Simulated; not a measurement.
# Li4Co2Sn2S8, a composed functional +U: a self-consistent calculation at fixed positions

Program: an electronic-structure code (development build), plane waves with its own PAW datasets. The cell matches entry 4342512 of the Crystallography Open Database, at 0.970 times its volume per atom.

## Input

Lengths are in Å, energies in eV and positions fractional. Keys for the starting density, mixing and convergence are left out.

```yaml
crystal:
  lattice:
    - [6.27894248, 0.0, 0.0]
    - [0.0, 6.65034165, 0.0]
    - [0.00164318, 0.0, 7.85996261]
  atoms:
    - { symbol: Li, position: [0.296, 0.1626, 0.447] }
    - { symbol: Li, position: [0.796, 0.8374, 0.947] }
    - { symbol: Li, position: [0.308, 0.66, 0.207] }
    - { symbol: Li, position: [0.808, 0.34, 0.707] }
    - { symbol: Co, position: [0.7995, 0.32729, 0.2065] }
    - { symbol: Co, position: [0.2995, 0.67271, 0.7065] }
    - { symbol: Sn, position: [0.29901, 0.17253, 0.95221] }
    - { symbol: Sn, position: [0.79901, 0.82747, 0.45221] }
    - { symbol: S, position: [0.4287, 0.3297, 0.1985] }
    - { symbol: S, position: [0.9287, 0.6703, 0.6985] }
    - { symbol: S, position: [0.9231, 0.183, 0.9564] }
    - { symbol: S, position: [0.4231, 0.817, 0.4564] }
    - { symbol: S, position: [0.4177, 0.837, 0.9502] }
    - { symbol: S, position: [0.9177, 0.163, 0.4502] }
    - { symbol: S, position: [0.424, 0.342, 0.7082] }
    - { symbol: S, position: [0.924, 0.658, 0.2082] }
kpoints:
  mp_grid: { grid: [3, 3, 3], shift: [0.5, 0.0, 0.5] }
magnetization:
  spin_polarized: false
scf:
  occupations: { method: fermi_dirac }
  lower_state_search: "off"
hamiltonian:
  pseudopotentials: { kind: paw }
  xc:
    exchange: { pbe: { weight: 1.0, kappa: 1.178, mu: 0.2641 } }
    correlation: pbe
  hubbard:
    projectors: all-electron-ortho-atomic
    sites: [{ species: Co, l: d, u_eff: 4.88 }]
basis:
  ecutwfc: 420
```

## Result

- Free energy: -30568.2970 eV per cell, -1910.5186 eV per atom (its zero depends on the PAW datasets)
- Energy extrapolated to zero smearing: -30568.1685 eV per cell
- Valence electrons: 122
- k-points at the start of the run: 10
- Spin: not polarised

Electrons near each atom are the smooth valence density's integral over a sphere (radii in Å: Li 1.40, Co 1.39, Sn 1.40, S 1.32). The spheres may overlap, only waves up to 11 Å⁻¹ are summed, and the values aren't ionic charges.

| Atom | Electrons |
|---|---|
| Li 1 | 2.87 |
| Li 2 | 2.87 |
| Li 3 | 3.01 |
| Li 4 | 3.01 |
| Co 5 | 16.48 |
| Co 6 | 16.48 |
| Sn 7 | 12.50 |
| Sn 8 | 12.50 |
| S 9 | 5.46 |
| S 10 | 5.46 |
| S 11 | 5.47 |
| S 12 | 5.47 |
| S 13 | 5.46 |
| S 14 | 5.46 |
| S 15 | 5.42 |
| S 16 | 5.42 |

Eigenvalues of the Hubbard occupation matrices (for one spin):

- Co 5 3d: 0.20 0.68 0.97 0.99 0.99
- Co 6 3d: 0.20 0.68 0.97 0.99 0.99

Long-wave Fourier components of the smooth valence density, as its integral over the cell times exp(-iG·r), in electrons:

| h k l | d, Å | Re | Im |
|---|---|---|---|
| 0 1 0 | 6.650 | -4.46 | 0.00 |
| 0 1 1 | 5.077 | -17.6 | -22.1 |
| 0 1 -1 | 5.077 | 17.6 | -22.1 |
| 1 0 1 | 4.906 | 25.0 | -18.4 |
| 1 0 -1 | 4.905 | -31.6 | -0.62 |
| 1 1 0 | 4.566 | 7.43 | -2.72 |
| 1 -1 0 | 4.566 | -7.43 | 2.72 |
| 1 1 1 | 3.948 | -11.6 | -6.99 |
| 1 -1 1 | 3.948 | -11.6 | -6.99 |
| 1 1 -1 | 3.948 | 4.86 | -12.1 |
| 1 -1 -1 | 3.948 | 4.86 | -12.1 |
| 0 0 2 | 3.930 | -8.31 | -3.07 |
| 0 1 2 | 3.383 | 31.4 | 20.4 |
| 0 1 -2 | 3.383 | 31.4 | -20.4 |

A later search on this cell and these settings reached a state 1.1 meV per atom lower, so the state above isn't the ground state.
